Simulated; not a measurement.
# Au4B4Se4, PBE with spin-orbit coupling: a self-consistent calculation at fixed positions

Program: an electronic-structure code (development build), plane waves with its own PAW datasets. The cell is a known structure type with other elements put in, then strained and with its atoms displaced. It was generated, and needn't be a real material.

## Input

Lengths are in Å, energies in eV and positions fractional. Keys for the starting density, mixing and convergence are left out.

```yaml
crystal:
  lattice:
    - [5.707664, 0.028995, 0.014694]
    - [0.028995, 5.663072, -0.003597]
    - [0.014694, -0.003597, 5.521866]
  atoms:
    - { symbol: Au, position: [0.006669, 0.023216, 0.988495] }
    - { symbol: Au, position: [0.514021, 0.0108, 0.503851] }
    - { symbol: Au, position: [0.529236, 0.51112, 0.990656] }
    - { symbol: Au, position: [0.009945, 0.509057, 0.512447] }
    - { symbol: B, position: [0.620878, 0.640773, 0.618493] }
    - { symbol: B, position: [0.895304, 0.375826, 0.108514] }
    - { symbol: B, position: [0.107618, 0.857461, 0.403772] }
    - { symbol: B, position: [0.380009, 0.133262, 0.893363] }
    - { symbol: Se, position: [0.393039, 0.385925, 0.387585] }
    - { symbol: Se, position: [0.133942, 0.628243, 0.878873] }
    - { symbol: Se, position: [0.887704, 0.099777, 0.622125] }
    - { symbol: Se, position: [0.612462, 0.874004, 0.101258] }
kpoints:
  mp_grid: { grid: [3, 3, 3], shift: [0.5, 0.5, 0.0] }
magnetization:
  noncollinear: true
  spin_orbit: true
scf:
  occupations: { method: fermi_dirac }
hamiltonian:
  pseudopotentials: { kind: paw_fr }
  xc: pbe
basis:
  ecutwfc: 420
```

## Result

- Free energy: -75237.3276 eV per cell, -6269.7773 eV per atom (its zero depends on the PAW datasets)
- Energy extrapolated to zero smearing: -75237.3185 eV per cell
- Valence electrons: 152
- k-points at the start of the run: 14
- Spin: spinor wavefunctions, with every site's spin moment under 0.01 μB

Electrons near each atom are the smooth valence density's integral over a sphere (radii in Å: Au 1.40, B 1.15, Se 1.40). The spheres may overlap, only waves up to 11 Å⁻¹ are summed, and the values aren't ionic charges.

| Atom | Electrons |
|---|---|
| Au 1 | 18.42 |
| Au 2 | 18.35 |
| Au 3 | 18.43 |
| Au 4 | 18.36 |
| B 5 | 2.53 |
| B 6 | 2.50 |
| B 7 | 2.51 |
| B 8 | 2.48 |
| Se 9 | 15.45 |
| Se 10 | 15.52 |
| Se 11 | 15.75 |
| Se 12 | 15.58 |

Long-wave Fourier components of the smooth valence density, as its integral over the cell times exp(-iG·r), in electrons:

| h k l | d, Å | Re | Im |
|---|---|---|---|
| 1 0 0 | 5.707 | -1.05 | 1.70 |
| 0 1 0 | 5.663 | 0.67 | 1.49 |
| 0 0 1 | 5.522 | 0.64 | 5.96 |
| 1 1 0 | 4.041 | 2.37 | 19.3 |
| 1 -1 0 | 3.999 | 1.89 | 21.5 |
| 1 0 1 | 3.979 | -0.43 | 23.2 |
| 1 0 -1 | 3.958 | -1.36 | -20.4 |
| 0 1 -1 | 3.956 | 1.61 | 18.4 |
| 0 1 1 | 3.951 | -0.85 | 21.5 |
| 1 1 1 | 3.265 | 26.8 | 1.82 |
| 1 1 -1 | 3.256 | 29.5 | -23.3 |
| 1 -1 1 | 3.246 | 26.2 | -9.16 |
| 1 -1 -1 | 3.232 | 29.1 | 12.1 |
| 2 0 0 | 2.854 | 48.6 | -8.49 |

This state isn't known to be the ground state.
